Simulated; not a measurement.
# LiBa2AsO6, PBE: a self-consistent calculation at fixed positions

Program: an electronic-structure code (development build), plane waves with its own PAW datasets. The cell is a known structure type with other elements put in, at an estimated volume. It was generated, and needn't be a real material.

## Input

Lengths are in Å, energies in eV and positions fractional. Keys for the starting density, mixing and convergence are left out.

```yaml
crystal:
  lattice:
    - [0.0, 4.167355, 4.167355]
    - [4.167355, 0.0, 4.167355]
    - [4.167355, 4.167355, 0.0]
  atoms:
    - { symbol: Li, position: [0.5, 0.5, 0.5] }
    - { symbol: Ba, position: [0.25, 0.25, 0.25] }
    - { symbol: Ba, position: [0.75, 0.75, 0.75] }
    - { symbol: As, position: [0.0, 0.0, 0.0] }
    - { symbol: O, position: [0.767, 0.233, 0.233] }
    - { symbol: O, position: [0.233, 0.767, 0.233] }
    - { symbol: O, position: [0.233, 0.767, 0.767] }
    - { symbol: O, position: [0.767, 0.233, 0.767] }
    - { symbol: O, position: [0.233, 0.233, 0.767] }
    - { symbol: O, position: [0.767, 0.767, 0.233] }
kpoints:
  mp_grid: { grid: [4, 4, 4], shift: [0.0, 0.0, 0.0] }
magnetization:
  spin_polarized: false
scf:
  occupations: { method: gaussian, width: 0.0502 }
  lower_state_search: "off"
hamiltonian:
  pseudopotentials: { kind: paw }
  xc: pbe
total_charge: 2
basis:
  ecutwfc: 420
```

## Result

- Free energy: -20380.6381 eV per cell, -2038.0638 eV per atom (its zero depends on the PAW datasets)
- Energy extrapolated to zero smearing: -20380.6307 eV per cell
- Valence electrons: 72
- k-points at the start of the run: 8
- Spin: not polarised

Electrons near each atom are the smooth valence density's integral over a sphere (radii in Å: Li 1.40, Ba 1.40, As 1.40, O 0.95). The spheres may overlap, only waves up to 11 Å⁻¹ are summed, and the values aren't ionic charges.

| Atom | Electrons |
|---|---|
| Li 1 | 2.73 |
| Ba 2 | 7.25 |
| Ba 3 | 7.25 |
| As 4 | 14.96 |
| O 5 | 5.42 |
| O 6 | 5.42 |
| O 7 | 5.42 |
| O 8 | 5.42 |
| O 9 | 5.42 |
| O 10 | 5.42 |

Long-wave Fourier components of the smooth valence density, as its integral over the cell times exp(-iG·r), in electrons:

| h k l | d, Å | Re | Im |
|---|---|---|---|
| 0 0 1 | 4.812 | 13.4 | 0.00 |
| 0 1 0 | 4.812 | 13.4 | 0.00 |
| 1 0 0 | 4.812 | 13.4 | 0.00 |
| 1 1 1 | 4.812 | 13.4 | 0.00 |
| 0 1 1 | 4.167 | 13.3 | 0.00 |
| 1 0 1 | 4.167 | 13.3 | 0.00 |
| 1 1 0 | 4.167 | 13.3 | 0.00 |
| 0 1 -1 | 2.947 | 9.87 | 0.00 |
| 1 0 -1 | 2.947 | 9.87 | 0.00 |
| 1 1 2 | 2.947 | 9.87 | 0.00 |
| 1 2 1 | 2.947 | 9.87 | 0.00 |
| 1 -1 0 | 2.947 | 9.87 | 0.00 |
| 2 1 1 | 2.947 | 9.87 | 0.00 |
| 0 1 2 | 2.513 | 6.22 | 0.00 |

This state isn't known to be the ground state.
